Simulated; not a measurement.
# Hg2Nd2, PBE: a self-consistent calculation at fixed positions

Program: an electronic-structure code (development build), plane waves with its own PAW datasets. The cell matches entry 1523853 of the Crystallography Open Database, at 1.022 times its volume per atom.

## Input

Lengths are in Å, energies in eV and positions fractional. Keys for the starting density, mixing and convergence are left out.

```yaml
crystal:
  lattice:
    - [3.80660161, 3.80660161, 0.0]
    - [0.0, 3.80660161, 3.80660161]
    - [3.80660161, 0.0, 3.80660161]
  atoms:
    - { symbol: Hg, position: [0.0, 0.0, 0.0] }
    - { symbol: Hg, position: [0.5, 0.5, 0.5] }
    - { symbol: Nd, position: [0.25, 0.25, 0.25], spin: 3, spin_axis: [0.70711, 0.0, 0.70711] }
    - { symbol: Nd, position: [0.75, 0.75, 0.75], spin: 3, spin_axis: [0.70711, 0.0, 0.70711] }
kpoints:
  mp_grid: { grid: [4, 4, 4], shift: [0.0, 0.0, 0.0] }
magnetization:
  noncollinear: true
  spin_orbit: false
scf:
  occupations: { method: fermi_dirac }
hamiltonian:
  pseudopotentials: { kind: paw }
  xc: pbe
basis:
  ecutwfc: 420
```

## Result

- Free energy: -42290.9887 eV per cell, -10572.7472 eV per atom (its zero depends on the PAW datasets)
- Energy extrapolated to zero smearing: -42290.7974 eV per cell
- Valence electrons: 68
- k-points at the start of the run: 8
- Spin: spinor wavefunctions
- Total spin moment of the cell: about (5.5, 0.0, 5.5) μB

Electrons near each atom are the smooth valence density's integral over a sphere (radii in Å: Hg 1.40, Nd 1.40). The spheres may overlap, only waves up to 11 Å⁻¹ are summed, and the values aren't ionic charges. The spin moments are the program's own, under a smooth weight round each atom that overlaps its neighbours', so an atom can show some of a neighbour's spin and they needn't add up to the total.

| Atom | Electrons | Spin moment (x, y, z), μB |
|---|---|---|
| Hg 1 | 18.66 | 0.03, 0.00, 0.03 |
| Hg 2 | 18.66 | 0.03, 0.00, 0.03 |
| Nd 3 | 11.56 | 2.29, 0.00, 2.29 |
| Nd 4 | 11.56 | 2.29, 0.00, 2.29 |

Long-wave Fourier components of the smooth valence density, as its integral over the cell times exp(-iG·r), in electrons:

| h k l | d, Å | Re | Im |
|---|---|---|---|
| 0 1 1 | 3.807 | 12.7 | 0.00 |
| 1 0 1 | 3.807 | 12.7 | 0.00 |
| 1 1 0 | 3.807 | 12.7 | 0.00 |
| 1 2 1 | 2.692 | 34.0 | 0.00 |
| 2 1 1 | 2.692 | 34.0 | 0.00 |
| 0 1 -1 | 2.692 | 34.0 | 0.00 |
| 1 0 -1 | 2.692 | 34.0 | 0.00 |
| 1 1 2 | 2.692 | 34.0 | 0.00 |
| 1 -1 0 | 2.692 | 34.0 | 0.00 |
| 0 0 2 | 2.198 | 9.47 | 0.00 |
| 0 2 0 | 2.198 | 9.47 | 0.00 |
| 2 0 0 | 2.198 | 9.47 | 0.00 |
| 2 2 2 | 2.198 | 9.47 | 0.00 |
| 0 2 2 | 1.903 | 19.9 | 0.00 |

A later search on this cell and these settings reached a state 8.2 meV per atom lower, so the state above isn't the ground state. An open f shell has many self-consistent states, and a run often ends in a higher one.
